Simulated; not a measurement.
# CaSnB2O6, HSE06: a self-consistent calculation at fixed positions

Program: an electronic-structure code (development build), plane waves with its own PAW datasets. The cell matches entry 9009324 of the Crystallography Open Database, at 1.037 times its volume per atom.

## Input

Lengths are in Å, energies in eV and positions fractional. Keys for the starting density, mixing and convergence are left out.

```yaml
crystal:
  lattice:
    - [2.458456, 4.258169, 0.0]
    - [-2.458456, 4.258169, 0.0]
    - [-2.458456, 1.419386, 5.425]
  atoms:
    - { symbol: Ca, position: [0.0, 0.0, 0.0] }
    - { symbol: Sn, position: [0.5, 0.0, 0.5] }
    - { symbol: B, position: [0.2395, 0.521, 0.7185] }
    - { symbol: B, position: [0.7605, 0.479, 0.2815] }
    - { symbol: O, position: [0.508, 0.219, 0.7251] }
    - { symbol: O, position: [0.273, 0.7829, 0.7251] }
    - { symbol: O, position: [0.9441, 0.5479, 0.7251] }
    - { symbol: O, position: [0.492, 0.781, 0.2749] }
    - { symbol: O, position: [0.727, 0.2171, 0.2749] }
    - { symbol: O, position: [0.0559, 0.4521, 0.2749] }
kpoints:
  mp_grid: { grid: [3, 3, 2], shift: [0, 0, 0] }
magnetization:
  spin_polarized: false
scf:
  occupations: { method: fermi_dirac, width: 0.0207 }
hamiltonian:
  pseudopotentials: { kind: paw }
  xc: hse06
basis:
  ecutwfc: 420
```

## Result

The hybrid ran on the mesh above. Its free energy and density were then corrected to a 5×5×4 mesh, by adding the change that a PBE run showed between the two meshes.

- Free energy: -11571.0439 eV per cell, -1157.1044 eV per atom (its zero depends on the PAW datasets)
- Valence electrons: 66
- k-points at the start of the run: 10
- Spin: not polarised

Electrons near each atom are the smooth valence density's integral over a sphere (radii in Å: Ca 1.40, Sn 1.40, B 1.15, O 0.95). The spheres may overlap, only waves up to 11 Å⁻¹ are summed, and the values aren't ionic charges.

| Atom | Electrons |
|---|---|
| Ca 1 | 8.44 |
| Sn 2 | 12.56 |
| B 3 | 5.10 |
| B 4 | 5.10 |
| O 5 | 5.92 |
| O 6 | 5.92 |
| O 7 | 5.92 |
| O 8 | 5.92 |
| O 9 | 5.92 |
| O 10 | 5.92 |

Long-wave Fourier components of the smooth valence density, as its integral over the cell times exp(-iG·r), in electrons:

| h k l | d, Å | Re | Im |
|---|---|---|---|
| 0 0 1 | 5.425 | -9.41 | 0.00 |
| 1 0 0 | 4.120 | -4.83 | 0.00 |
| 1 1 0 | 4.120 | -4.83 | 0.00 |
| 0 1 1 | 4.120 | -4.83 | 0.00 |
| 1 0 -1 | 3.773 | 7.29 | 0.00 |
| 1 1 1 | 3.773 | 7.29 | 0.00 |
| 0 1 0 | 3.773 | 7.29 | 0.00 |
| 1 1 -1 | 2.942 | 21.1 | 0.00 |
| 0 1 2 | 2.942 | 21.1 | 0.00 |
| 1 0 1 | 2.942 | 21.1 | 0.00 |
| 0 0 2 | 2.712 | -13.6 | 0.00 |
| 0 1 -1 | 2.586 | 1.51 | 0.00 |
| 1 0 -2 | 2.586 | 1.51 | 0.00 |
| 1 1 2 | 2.586 | 1.51 | 0.00 |

This state isn't known to be the ground state.
